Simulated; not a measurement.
# BCePd3, a composed functional: a self-consistent calculation at fixed positions

Program: an electronic-structure code (development build), plane waves with its own PAW datasets. The cell is a known structure type with other elements put in, then strained and with its atoms displaced. It was generated, and needn't be a real material.

## Input

Lengths are in Å, energies in eV and positions fractional. Keys for the starting density, mixing and convergence are left out.

```yaml
crystal:
  lattice:
    - [4.120621, 0.099755, 0.065672]
    - [0.099755, 4.163845, 0.072933]
    - [0.065672, 0.072933, 4.238991]
  atoms:
    - { symbol: B, position: [0.509625, 0.502961, 0.508666] }
    - { symbol: Ce, position: [0.018573, 0.99125, 0.988796] }
    - { symbol: Pd, position: [0.007984, 0.502545, 0.498569] }
    - { symbol: Pd, position: [0.495016, 0.995384, 0.494862] }
    - { symbol: Pd, position: [0.501239, 0.482173, 0.992567] }
kpoints:
  mp_grid: { grid: [5, 4, 4], shift: [0.0, 0.5, 0.0] }
magnetization:
  spin_polarized: false
scf:
  occupations: { method: fermi_dirac }
  lower_state_search: "off"
hamiltonian:
  pseudopotentials: { kind: paw }
  xc:
    exchange: { pbe: { weight: 1.0, kappa: 0.778, mu: 0.2721 } }
    correlation: { pbe: { weight: 1.0, beta: 0.0751 } }
basis:
  ecutwfc: 420
```

## Result

- Free energy: -27806.8806 eV per cell, -5561.3761 eV per atom (its zero depends on the PAW datasets)
- Energy extrapolated to zero smearing: -27806.7552 eV per cell
- Valence electrons: 69
- k-points at the start of the run: 40
- Spin: not polarised

Electrons near each atom are the smooth valence density's integral over a sphere (radii in Å: B 1.15, Ce 1.40, Pd 1.40). The spheres may overlap, only waves up to 11 Å⁻¹ are summed, and the values aren't ionic charges.

| Atom | Electrons |
|---|---|
| B 1 | 3.42 |
| Ce 2 | 9.52 |
| Pd 3 | 17.74 |
| Pd 4 | 17.72 |
| Pd 5 | 17.69 |

Long-wave Fourier components of the smooth valence density, as its integral over the cell times exp(-iG·r), in electrons:

| h k l | d, Å | Re | Im |
|---|---|---|---|
| 0 0 1 | 4.236 | -9.20 | 0.70 |
| 0 1 0 | 4.158 | -9.09 | -0.52 |
| 1 0 0 | 4.116 | -9.20 | -1.75 |
| 0 1 1 | 3.018 | -5.58 | -2.20 |
| 1 0 1 | 2.997 | -5.73 | 0.38 |
| 1 1 0 | 2.997 | -5.73 | 0.87 |
| 0 1 -1 | 2.919 | -5.72 | -1.02 |
| 1 0 -1 | 2.908 | -5.78 | 0.47 |
| 1 -1 0 | 2.858 | -5.88 | -1.76 |
| 1 1 1 | 2.502 | 31.5 | 2.01 |
| 1 1 -1 | 2.395 | 30.0 | -0.25 |
| 1 -1 -1 | 2.372 | 29.4 | -2.90 |
| 1 -1 1 | 2.367 | 29.6 | -0.77 |
| 0 0 2 | 2.118 | 26.5 | 1.60 |

This state isn't known to be the ground state.
